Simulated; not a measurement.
# Cu2Mn2, a composed functional: a self-consistent calculation at fixed positions

Program: an electronic-structure code (development build), plane waves with its own PAW datasets. The cell is a known structure type with other elements put in, at an estimated volume. It was generated, and needn't be a real material.

## Input

Lengths are in Å, energies in eV and positions fractional. Keys for the starting density, mixing and convergence are left out.

```yaml
crystal:
  lattice:
    - [1.70403551, 2.95147328, 0.0]
    - [-1.70403551, 2.95147328, 0.0]
    - [0.0, 0.0, 5.59057834]
  atoms:
    - { symbol: Cu, position: [0.33333, 0.33334, 0.0], spin: 1.0 }
    - { symbol: Cu, position: [0.66666, 0.66667, 0.5], spin: 1.0 }
    - { symbol: Mn, position: [0.33333, 0.33334, 0.385], spin: 4.5 }
    - { symbol: Mn, position: [0.66666, 0.66667, 0.885], spin: 4.5 }
kpoints:
  mp_grid: { grid: [4, 4, 2], shift: [0, 0, 0] }
magnetization:
  spin_polarized: true
scf:
  occupations: { method: fermi_dirac }
hamiltonian:
  pseudopotentials: { kind: paw }
  xc: { exchange: pbesol, correlation: pbesol, exx: { coeff: 0.267 } }
basis:
  ecutwfc: 420
```

## Result

The hybrid ran on the mesh above. Its free energy and density were then corrected to a 6×6×3 mesh, by adding the change that a PBEsol run showed between the two meshes.

- Free energy: -20944.5488 eV per cell, -5236.1372 eV per atom (its zero depends on the PAW datasets)
- Valence electrons: 68
- k-points at the start of the run: 8
- Spin: collinear
- Total spin moment of the cell: about 8.5 μB

Electrons near each atom are the smooth valence density's integral over a sphere (radii in Å: Cu 1.40, Mn 1.40). The spheres may overlap, only waves up to 11 Å⁻¹ are summed, and the values aren't ionic charges. The spin moments are the program's own, from other spheres that don't overlap.

| Atom | Electrons | Spin moment, μB |
|---|---|---|
| Cu 1 | 19.60 | 0.25 |
| Cu 2 | 19.60 | 0.25 |
| Mn 3 | 15.09 | 3.58 |
| Mn 4 | 15.09 | 3.58 |

Long-wave Fourier components of the smooth valence density, as its integral over the cell times exp(-iG·r), in electrons:

| h k l | d, Å | Re | Im |
|---|---|---|---|
| 0 1 0 | 2.951 | -24.7 | 0.00 |
| 1 0 0 | 2.951 | -24.7 | 0.00 |
| 1 1 0 | 2.951 | -24.7 | 0.00 |
| 0 0 2 | 2.795 | 30.7 | 19.6 |
| 1 0 1 | 2.610 | -10.8 | -11.3 |
| 1 0 -1 | 2.610 | 10.8 | -11.3 |
| 0 1 1 | 2.610 | -10.8 | -11.3 |
| 0 1 -1 | 2.610 | 10.8 | -11.3 |
| 1 1 1 | 2.610 | 10.8 | 11.3 |
| 1 1 -1 | 2.610 | -10.8 | 11.3 |
| 0 1 2 | 2.030 | -12.5 | -7.65 |
| 0 1 -2 | 2.030 | -12.5 | 7.65 |
| 1 0 2 | 2.030 | -12.5 | -7.65 |
| 1 0 -2 | 2.030 | -12.5 | 7.65 |

This state isn't known to be the ground state.
